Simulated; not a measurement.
# Cs2La2Cd2Te6, PBE: a self-consistent calculation at fixed positions

Program: an electronic-structure code (development build), plane waves with its own PAW datasets. The cell is a slab in vacuum. It was generated, and needn't be a real material.

## Input

Lengths are in Å, energies in eV and positions fractional. Keys for the starting density, mixing and convergence are left out.

```yaml
crystal:
  lattice:
    - [8.509011, 0.0, 0.0]
    - [0.07966, 12.303062, 0.0]
    - [0.0, 0.0, 13.712026]
  atoms:
    - { symbol: Cs, position: [0.647917, 0.773531, 0.286807] }
    - { symbol: Cs, position: [0.567412, 0.267107, 0.139919] }
    - { symbol: La, position: [0.02449, 0.504093, 0.050496] }
    - { symbol: La, position: [0.009406, 0.019834, 0.0416] }
    - { symbol: Cd, position: [0.18692, 0.756613, 0.199558] }
    - { symbol: Cd, position: [0.041436, 0.276941, 0.211002] }
    - { symbol: Te, position: [0.860779, 0.78104, 0.082264] }
    - { symbol: Te, position: [0.146611, 0.235938, 0.040023] }
    - { symbol: Te, position: [0.307538, 0.566276, 0.18302] }
    - { symbol: Te, position: [0.822807, 0.037756, 0.282322] }
    - { symbol: Te, position: [0.85934, 0.447784, 0.265149] }
    - { symbol: Te, position: [0.354375, 0.940203, 0.165553] }
kpoints:
  mp_grid: { grid: [2, 2, 1], shift: [0.0, 0.5, 0.0] }
magnetization:
  spin_polarized: false
scf:
  occupations: { method: fermi_dirac }
  lower_state_search: "off"
hamiltonian:
  pseudopotentials: { kind: paw }
  xc: pbe
basis:
  ecutwfc: 420
```

## Result

- Free energy: -82236.1289 eV per cell, -6853.0107 eV per atom (its zero depends on the PAW datasets)
- Energy extrapolated to zero smearing: -82236.0850 eV per cell
- Valence electrons: 176
- k-points at the start of the run: 2
- Spin: not polarised

Electrons near each atom are the smooth valence density's integral over a sphere (radii in Å: Cs 1.40, La 1.40, Cd 1.40, Te 1.40). The spheres may overlap, only waves up to 11 Å⁻¹ are summed, and the values aren't ionic charges.

| Atom | Electrons |
|---|---|
| Cs 1 | 6.70 |
| Cs 2 | 6.68 |
| La 3 | 8.11 |
| La 4 | 8.13 |
| Cd 5 | 18.74 |
| Cd 6 | 18.73 |
| Te 7 | 14.08 |
| Te 8 | 14.27 |
| Te 9 | 14.17 |
| Te 10 | 13.98 |
| Te 11 | 14.09 |
| Te 12 | 14.07 |

Long-wave Fourier components of the smooth valence density, as its integral over the cell times exp(-iG·r), in electrons:

| h k l | d, Å | Re | Im |
|---|---|---|---|
| 0 0 1 | 13.712 | 72.0 | -129 |
| 0 1 0 | 12.303 | 3.01 | 2.46 |
| 0 1 1 | 9.157 | 9.21 | -0.14 |
| 0 1 -1 | 9.157 | -4.27 | -1.85 |
| 1 0 0 | 8.509 | 52.7 | -16.3 |
| 1 0 1 | 7.230 | 18.5 | -54.3 |
| 1 0 -1 | 7.230 | 36.8 | 5.65 |
| 1 1 0 | 7.019 | -2.51 | -12.1 |
| 1 -1 0 | 6.977 | -9.50 | 24.7 |
| 0 0 2 | 6.856 | -48.1 | -67.1 |
| 1 1 1 | 6.248 | -20.6 | -9.06 |
| 1 1 -1 | 6.248 | 0.30 | 6.86 |
| 1 -1 1 | 6.218 | 31.0 | 22.1 |
| 1 -1 -1 | 6.218 | -11.9 | -22.6 |

This state isn't known to be the ground state.
